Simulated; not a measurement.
# C4O7Rb4, a composed functional: a self-consistent calculation at fixed positions

Program: an electronic-structure code (development build), plane waves with its own PAW datasets. The cell is a crystal's, with a point defect. It was generated, and needn't be a real material.

## Input

Lengths are in Å, energies in eV and positions fractional. Keys for the starting density, mixing and convergence are left out.

```yaml
crystal:
  lattice:
    - [11.538015, 0.070681, -0.008402]
    - [0.039416, 6.384275, -0.030764]
    - [-0.002696, -0.017702, 3.681359]
  atoms:
    - { symbol: C, position: [0.442518, 0.054499, 0.997756] }
    - { symbol: C, position: [0.558011, 0.950611, 0.010837] }
    - { symbol: C, position: [0.94501, 0.443766, 0.999006] }
    - { symbol: C, position: [0.058392, 0.547897, 0.003501] }
    - { symbol: O, position: [0.458125, 0.247861, 0.972845] }
    - { symbol: O, position: [0.540872, 0.732245, 0.966436] }
    - { symbol: O, position: [0.959216, 0.231452, 0.997917] }
    - { symbol: O, position: [0.038386, 0.756788, 0.006278] }
    - { symbol: O, position: [0.351319, 0.971539, 0.01618] }
    - { symbol: O, position: [0.638455, 0.032297, 0.011221] }
    - { symbol: O, position: [0.151494, 0.477825, 0.01551] }
    - { symbol: Rb, position: [0.339784, 0.589883, 0.499599] }
    - { symbol: Rb, position: [0.654042, 0.403704, 0.498828] }
    - { symbol: Rb, position: [0.850441, 0.905249, 0.493933] }
    - { symbol: Rb, position: [0.145608, 0.102125, 0.508952] }
kpoints:
  mp_grid: { grid: [2, 3, 5], shift: [0.0, 0.0, 0.0] }
magnetization:
  spin_polarized: false
scf:
  occupations: { method: cold, width: 0.2365 }
  lower_state_search: "off"
hamiltonian:
  pseudopotentials: { kind: paw }
  xc: { exchange: r2scan, correlation: pbesol }
basis:
  ecutwfc: 500
```

## Result

- Free energy: -18137.6017 eV per cell, -1209.1734 eV per atom (its zero depends on the PAW datasets)
- Energy extrapolated to zero smearing: -18137.6017 eV per cell
- Valence electrons: 94
- k-points at the start of the run: 16
- Spin: not polarised

Electrons near each atom are the smooth valence density's integral over a sphere (radii in Å: C 1.06, O 0.95, Rb 1.40). The spheres may overlap, only waves up to 11 Å⁻¹ are summed, and the values aren't ionic charges.

| Atom | Electrons |
|---|---|
| C 1 | 6.07 |
| C 2 | 6.15 |
| C 3 | 4.31 |
| C 4 | 5.85 |
| O 5 | 6.02 |
| O 6 | 5.79 |
| O 7 | 5.80 |
| O 8 | 5.86 |
| O 9 | 6.12 |
| O 10 | 6.34 |
| O 11 | 6.16 |
| Rb 12 | 7.46 |
| Rb 13 | 7.46 |
| Rb 14 | 7.46 |
| Rb 15 | 7.47 |

Long-wave Fourier components of the smooth valence density, as its integral over the cell times exp(-iG·r), in electrons:

| h k l | d, Å | Re | Im |
|---|---|---|---|
| 1 0 0 | 11.537 | -3.00 | -5.15 |
| 0 1 0 | 6.384 | 5.40 | -1.60 |
| 2 0 0 | 5.769 | 16.0 | -5.46 |
| 1 1 0 | 5.615 | -6.21 | 4.26 |
| 1 -1 0 | 5.557 | -7.89 | 4.91 |
| 2 1 0 | 4.306 | -1.89 | 5.18 |
| 2 -1 0 | 4.254 | 3.15 | 5.33 |
| 3 0 0 | 3.846 | 4.93 | 0.02 |
| 0 0 1 | 3.681 | 25.0 | 0.30 |
| 1 0 -1 | 3.508 | -3.18 | -2.51 |
| 1 0 1 | 3.506 | -3.60 | -5.58 |
| 3 1 0 | 3.312 | -5.65 | 1.91 |
| 3 -1 0 | 3.276 | -4.06 | 0.37 |
| 0 1 -1 | 3.202 | 4.52 | -0.19 |

This state isn't known to be the ground state.
